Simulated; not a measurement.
# Co2Dy2Si4, r2SCAN +U: a self-consistent calculation at fixed positions

Program: an electronic-structure code (development build), plane waves with its own PAW datasets. The cell matches entry 1541018 of the Crystallography Open Database, at 1.033 times its volume per atom.

## Input

Lengths are in Å, energies in eV and positions fractional. Keys for the starting density, mixing and convergence are left out.

```yaml
crystal:
  lattice:
    - [2.01553068, 8.20009663, 0.0]
    - [2.01553068, -8.20009663, 0.0]
    - [0.0, 0.0, -3.98456467]
  atoms:
    - { symbol: Co, position: [0.66, 0.34, 0.25], spin: 3.0 }
    - { symbol: Co, position: [0.34, 0.66, 0.75], spin: -3.0 }
    - { symbol: Dy, position: [0.102, 0.898, 0.75], spin: 5.0 }
    - { symbol: Dy, position: [0.898, 0.102, 0.25], spin: -5.0 }
    - { symbol: Si, position: [0.473, 0.527, 0.75], spin: 0.0 }
    - { symbol: Si, position: [0.527, 0.473, 0.25], spin: 0.0 }
    - { symbol: Si, position: [0.252, 0.748, 0.25], spin: 0.0 }
    - { symbol: Si, position: [0.748, 0.252, 0.75], spin: 0.0 }
kpoints:
  mp_grid: { grid: [5, 5, 5], shift: [0.0, 0.0, 0.0] }
magnetization:
  spin_polarized: true
scf:
  occupations: { method: fermi_dirac }
hamiltonian:
  pseudopotentials: { kind: paw }
  xc: r2scan
  hubbard:
    projectors: all-electron-ortho-atomic
    sites:
      - { species: Co, l: d, u_eff: 4.04 }
      - { species: Dy, l: f, u_eff: 6.79 }
basis:
  ecutwfc: 500
```

## Result

- Free energy: -34055.1278 eV per cell, -4256.8910 eV per atom (its zero depends on the PAW datasets)
- Energy extrapolated to zero smearing: -34055.1013 eV per cell
- Valence electrons: 90
- k-points at the start of the run: 27
- Spin: collinear
- Total spin moment of the cell: about 0.0 μB

Electrons near each atom are the smooth valence density's integral over a sphere (radii in Å: Co 1.39, Dy 1.40, Si 1.40). The spheres may overlap, only waves up to 11 Å⁻¹ are summed, and the values aren't ionic charges. The spin moments are the program's own, from other spheres that don't overlap.

| Atom | Electrons | Spin moment, μB |
|---|---|---|
| Co 1 | 16.91 | 1.70 |
| Co 2 | 16.91 | -1.70 |
| Dy 3 | 17.76 | 5.11 |
| Dy 4 | 17.76 | -5.11 |
| Si 5 | 4.06 | 0.02 |
| Si 6 | 4.06 | -0.02 |
| Si 7 | 3.47 | 0.01 |
| Si 8 | 3.47 | -0.01 |

Long-wave Fourier components of the smooth valence density, as its integral over the cell times exp(-iG·r), in electrons:

| h k l | d, Å | Re | Im |
|---|---|---|---|
| 1 -1 0 | 8.200 | -3.61 | 0.00 |
| 2 -2 0 | 4.100 | -36.3 | 0.00 |
| 0 1 0 | 3.914 | 4.58 | 0.00 |
| 1 0 0 | 3.914 | 4.58 | 0.00 |
| 1 -1 1 | 3.584 | 1.04 | 0.00 |
| 1 -1 -1 | 3.584 | -1.04 | 0.00 |
| 1 -2 0 | 3.244 | 14.7 | 0.00 |
| 2 -1 0 | 3.244 | 14.7 | 0.00 |
| 2 -2 1 | 2.857 | 30.7 | 0.00 |
| 2 -2 -1 | 2.857 | -30.7 | 0.00 |
| 0 1 1 | 2.792 | -33.2 | 0.00 |
| 0 1 -1 | 2.792 | 33.2 | 0.00 |
| 1 0 1 | 2.792 | 33.2 | 0.00 |
| 1 0 -1 | 2.792 | -33.2 | 0.00 |

This state isn't known to be the ground state. An open f shell has many self-consistent states, and a run often ends in a higher one.
